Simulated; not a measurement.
# Mn2Sr2Co2, PBE: a self-consistent calculation at fixed positions

Program: an electronic-structure code (development build), plane waves with its own PAW datasets. The cell is a known structure type with other elements put in, at an estimated volume. It was generated, and needn't be a real material.

## Input

Lengths are in Å, energies in eV and positions fractional. Keys for the starting density, mixing and convergence are left out.

```yaml
crystal:
  lattice:
    - [4.255535, 0.0, 0.0]
    - [0.0, 4.255535, 0.0]
    - [0.0, 0.0, 7.273096]
  atoms:
    - { symbol: Mn, position: [0.0, 0.0, 0.0] }
    - { symbol: Mn, position: [0.5, 0.5, 0.0] }
    - { symbol: Sr, position: [0.5, 0.0, 0.6665] }
    - { symbol: Sr, position: [0.0, 0.5, 0.3335] }
    - { symbol: Co, position: [0.5, 0.0, 0.2056] }
    - { symbol: Co, position: [0.0, 0.5, 0.7944] }
kpoints:
  mp_grid: { grid: [4, 4, 3], shift: [0.5, 0.5, 0.5] }
magnetization:
  spin_polarized: true
  magnetic_field: -7.06
scf:
  occupations: { method: cold, width: 0.2591 }
hamiltonian:
  pseudopotentials: { kind: paw }
  xc: pbe
basis:
  ecutwfc: 420
```

## Result

- Free energy: -25136.1475 eV per cell, -4189.3579 eV per atom (its zero depends on the PAW datasets)
- Energy extrapolated to zero smearing: -25136.1955 eV per cell
- Valence electrons: 84
- k-points at the start of the run: 6
- Spin: collinear
- Total spin moment of the cell: about -9.6 μB

Electrons near each atom are the smooth valence density's integral over a sphere (radii in Å: Mn 1.40, Sr 1.40, Co 1.39). The spheres may overlap, only waves up to 11 Å⁻¹ are summed, and the values aren't ionic charges. The spin moments are the program's own, from other spheres that don't overlap.

| Atom | Electrons | Spin moment, μB |
|---|---|---|
| Mn 1 | 14.22 | -3.39 |
| Mn 2 | 14.22 | -3.39 |
| Sr 3 | 8.12 | 0.02 |
| Sr 4 | 8.12 | 0.02 |
| Co 5 | 16.48 | -1.29 |
| Co 6 | 16.48 | -1.29 |

Long-wave Fourier components of the smooth valence density, as its integral over the cell times exp(-iG·r), in electrons:

| h k l | d, Å | Re | Im |
|---|---|---|---|
| 0 0 1 | 7.273 | 28.4 | 0.00 |
| 0 1 1 | 3.673 | 0.00 | -16.6 |
| 0 1 -1 | 3.673 | 0.00 | 16.6 |
| 1 0 1 | 3.673 | 0.00 | 16.6 |
| 1 0 -1 | 3.673 | 0.00 | -16.6 |
| 0 0 2 | 3.636 | -6.10 | 0.00 |
| 1 1 0 | 3.009 | -13.7 | 0.00 |
| 1 -1 0 | 3.009 | -13.7 | 0.00 |
| 1 1 1 | 2.780 | 17.3 | 0.00 |
| 1 1 -1 | 2.780 | 17.3 | 0.00 |
| 1 -1 1 | 2.780 | 17.3 | 0.00 |
| 1 -1 -1 | 2.780 | 17.3 | 0.00 |
| 0 1 2 | 2.765 | 0.00 | -20.1 |
| 0 1 -2 | 2.765 | 0.00 | 20.1 |

This state isn't known to be the ground state.
